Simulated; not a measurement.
# C4O8, PBE: a self-consistent calculation at fixed positions

Program: an electronic-structure code (development build), plane waves with its own PAW datasets. The cell is strained, with displaced atoms. It was generated, and needn't be a real material.

## Input

Lengths are in Å, energies in eV and positions fractional. Keys for the starting density, mixing and convergence are left out.

```yaml
crystal:
  lattice:
    - [5.74869677, 0.11241218, -0.10440695]
    - [0.11241218, 5.43658903, -0.10699567]
    - [-0.10440695, -0.10699567, 5.60071811]
  atoms:
    - { symbol: C, position: [0.99818305, 0.04142007, 0.99571498] }
    - { symbol: C, position: [0.49142274, 0.00824047, 0.51033743] }
    - { symbol: C, position: [0.48183947, 0.50365228, 0.9855914] }
    - { symbol: C, position: [0.98645794, 0.44972439, 0.48450401] }
    - { symbol: O, position: [0.11683633, 0.10913984, 0.09949685] }
    - { symbol: O, position: [0.36774231, 0.89685388, 0.60361697] }
    - { symbol: O, position: [0.60924089, 0.3892341, 0.89356404] }
    - { symbol: O, position: [0.8892263, 0.60216402, 0.38096979] }
    - { symbol: O, position: [0.89616526, 0.88293747, 0.88999058] }
    - { symbol: O, position: [0.60013659, 0.13262324, 0.39602129] }
    - { symbol: O, position: [0.37195189, 0.61037796, 0.08519858] }
    - { symbol: O, position: [0.10562591, 0.39417444, 0.61135222] }
kpoints:
  mp_grid: { grid: [3, 4, 3], shift: [0.5, 0.0, 0.0] }
magnetization:
  spin_polarized: false
scf:
  occupations: { method: fermi_dirac }
  lower_state_search: "off"
hamiltonian:
  pseudopotentials: { kind: paw }
  xc: pbe
basis:
  ecutwfc: 420
```

## Result

- Free energy: -5530.2122 eV per cell, -460.8510 eV per atom (its zero depends on the PAW datasets)
- Energy extrapolated to zero smearing: -5530.2122 eV per cell
- Valence electrons: 64
- k-points at the start of the run: 19
- Spin: not polarised

Electrons near each atom are the smooth valence density's integral over a sphere (radii in Å: C 1.06, O 0.95). The spheres may overlap, only waves up to 11 Å⁻¹ are summed, and the values aren't ionic charges.

| Atom | Electrons |
|---|---|
| C 1 | 7.13 |
| C 2 | 6.29 |
| C 3 | 7.44 |
| C 4 | 6.99 |
| O 5 | 6.48 |
| O 6 | 6.11 |
| O 7 | 6.23 |
| O 8 | 6.06 |
| O 9 | 5.99 |
| O 10 | 6.01 |
| O 11 | 6.37 |
| O 12 | 6.34 |

Long-wave Fourier components of the smooth valence density, as its integral over the cell times exp(-iG·r), in electrons:

| h k l | d, Å | Re | Im |
|---|---|---|---|
| 1 0 0 | 5.742 | 0.82 | -1.61 |
| 0 0 1 | 5.595 | 0.82 | 0.98 |
| 0 1 0 | 5.431 | -0.77 | -2.35 |
| 1 0 -1 | 4.081 | -0.39 | -0.22 |
| 1 1 0 | 4.025 | 0.79 | -0.97 |
| 0 1 -1 | 3.972 | 0.05 | 0.76 |
| 1 0 1 | 3.938 | 0.64 | -1.18 |
| 1 -1 0 | 3.871 | -0.86 | -1.33 |
| 0 1 1 | 3.825 | -0.83 | 1.86 |
| 1 1 -1 | 3.353 | 25.7 | -0.22 |
| 1 1 1 | 3.188 | 24.8 | 2.25 |
| 1 -1 1 | 3.187 | 24.8 | 2.79 |
| 1 -1 -1 | 3.179 | 26.1 | 0.85 |
| 2 0 0 | 2.871 | 12.7 | 1.15 |

This state isn't known to be the ground state.
